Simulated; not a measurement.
# Hf2Fe2O6, PBE0: a self-consistent calculation at fixed positions

Program: an electronic-structure code (development build), plane waves with its own PAW datasets. The cell is a known structure type with other elements put in, at an estimated volume. It was generated, and needn't be a real material.

## Input

Lengths are in Å, energies in eV and positions fractional. Keys for the starting density, mixing and convergence are left out.

```yaml
crystal:
  lattice:
    - [2.718157, 4.707985, 0.0]
    - [-2.718157, 4.707985, 0.0]
    - [-2.718157, 1.569325, 4.983409]
  atoms:
    - { symbol: Hf, position: [0.35412, 0.29176, 0.06236] }
    - { symbol: Hf, position: [0.64588, 0.70824, 0.93764] }
    - { symbol: Fe, position: [0.14523, 0.70954, 0.43569] }
    - { symbol: Fe, position: [0.85477, 0.29046, 0.56431] }
    - { symbol: O, position: [0.55162, 0.17986, 0.75906] }
    - { symbol: O, position: [0.26852, 0.79256, 0.75906] }
    - { symbol: O, position: [0.93892, 0.50946, 0.75906] }
    - { symbol: O, position: [0.44838, 0.82014, 0.24094] }
    - { symbol: O, position: [0.73148, 0.20744, 0.24094] }
    - { symbol: O, position: [0.06108, 0.49054, 0.24094] }
kpoints:
  mp_grid: { grid: [3, 3, 2], shift: [0, 0, 0] }
magnetization:
  spin_polarized: false
scf:
  occupations: { method: fermi_dirac }
hamiltonian:
  pseudopotentials: { kind: paw }
  xc: pbe0
basis:
  ecutwfc: 420
```

## Result

The hybrid ran on the mesh above. Its free energy and density were then corrected to a 4×5×4 mesh, by adding the change that a PBE run showed between the two meshes.

- Free energy: -43807.4438 eV per cell, -4380.7444 eV per atom (its zero depends on the PAW datasets)
- Valence electrons: 120
- k-points at the start of the run: 10
- Spin: not polarised

Electrons near each atom are the smooth valence density's integral over a sphere (radii in Å: Hf 1.40, Fe 1.40, O 0.95). The spheres may overlap, only waves up to 11 Å⁻¹ are summed, and the values aren't ionic charges.

| Atom | Electrons |
|---|---|
| Hf 1 | 24.23 |
| Hf 2 | 24.23 |
| Fe 3 | 15.10 |
| Fe 4 | 15.10 |
| O 5 | 5.74 |
| O 6 | 5.74 |
| O 7 | 5.74 |
| O 8 | 5.74 |
| O 9 | 5.74 |
| O 10 | 5.74 |

Long-wave Fourier components of the smooth valence density, as its integral over the cell times exp(-iG·r), in electrons:

| h k l | d, Å | Re | Im |
|---|---|---|---|
| 0 0 1 | 4.983 | 16.8 | 0.00 |
| 0 1 1 | 4.491 | -10.6 | 0.00 |
| 1 0 0 | 4.491 | -10.6 | 0.00 |
| 1 1 0 | 4.491 | -10.6 | 0.00 |
| 0 1 0 | 3.984 | -20.0 | 0.00 |
| 1 0 -1 | 3.984 | -20.0 | 0.00 |
| 1 1 1 | 3.984 | -20.0 | 0.00 |
| 0 1 2 | 2.927 | -46.4 | 0.00 |
| 1 0 1 | 2.927 | -46.4 | 0.00 |
| 1 1 -1 | 2.927 | -46.4 | 0.00 |
| 1 -1 -1 | 2.718 | 41.5 | 0.00 |
| 1 2 1 | 2.718 | 41.5 | 0.00 |
| 2 1 0 | 2.718 | 41.5 | 0.00 |
| 0 1 -1 | 2.524 | 1.72 | 0.00 |

This state isn't known to be the ground state.
